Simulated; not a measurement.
# Tb2Co4, PBE: a self-consistent calculation at fixed positions

Program: an electronic-structure code (development build), plane waves with its own PAW datasets. The cell is disordered. It was generated, and needn't be a real material.

## Input

Lengths are in Å, energies in eV and positions fractional. Keys for the starting density, mixing and convergence are left out.

```yaml
crystal:
  lattice:
    - [5.4773, -0.103932, -0.163868]
    - [0.302527, 5.360042, 0.114638]
    - [0.394463, 0.180969, 3.445509]
  atoms:
    - { symbol: Tb, position: [0.249522, 0.140989, 0.973597] }
    - { symbol: Tb, position: [0.06564, 0.630613, 0.312345] }
    - { symbol: Co, position: [0.781694, 0.390349, 0.878437] }
    - { symbol: Co, position: [0.507141, 0.413232, 0.41085] }
    - { symbol: Co, position: [0.834005, 0.983071, 0.724351] }
    - { symbol: Co, position: [0.49235, 0.841821, 0.478871] }
kpoints:
  mp_grid: { grid: [4, 4, 5], shift: [0.5, 0.0, 0.0] }
magnetization:
  spin_polarized: false
scf:
  occupations: { method: fermi_dirac }
  lower_state_search: "off"
hamiltonian:
  pseudopotentials: { kind: paw }
  xc: pbe
basis:
  ecutwfc: 420
```

## Result

- Free energy: -40379.0818 eV per cell, -6729.8470 eV per atom (its zero depends on the PAW datasets)
- Energy extrapolated to zero smearing: -40378.2734 eV per cell
- Valence electrons: 106
- k-points at the start of the run: 40
- Spin: not polarised

Electrons near each atom are the smooth valence density's integral over a sphere (radii in Å: Tb 1.40, Co 1.39). The spheres may overlap, only waves up to 11 Å⁻¹ are summed, and the values aren't ionic charges.

| Atom | Electrons |
|---|---|
| Tb 1 | 17.17 |
| Tb 2 | 17.16 |
| Co 3 | 16.78 |
| Co 4 | 16.81 |
| Co 5 | 16.59 |
| Co 6 | 16.59 |

Long-wave Fourier components of the smooth valence density, as its integral over the cell times exp(-iG·r), in electrons:

| h k l | d, Å | Re | Im |
|---|---|---|---|
| 1 0 0 | 5.459 | -5.29 | 5.96 |
| 0 1 0 | 5.350 | -2.10 | -3.89 |
| 1 1 0 | 3.881 | 2.42 | -0.75 |
| 1 -1 0 | 3.764 | -1.04 | -7.94 |
| 0 0 1 | 3.451 | -9.43 | 3.91 |
| 1 0 1 | 3.029 | -1.59 | 4.16 |
| 0 1 1 | 3.007 | 15.1 | -4.08 |
| 1 0 -1 | 2.817 | 39.9 | -8.56 |
| 0 1 -1 | 2.803 | -7.65 | -40.1 |
| 1 1 1 | 2.736 | 2.27 | -8.77 |
| 2 0 0 | 2.730 | 3.50 | 7.32 |
| 0 2 0 | 2.675 | 11.6 | 14.4 |
| 1 -1 1 | 2.545 | -6.53 | -8.96 |
| 1 -1 -1 | 2.542 | 11.2 | -21.4 |

This state isn't known to be the ground state.
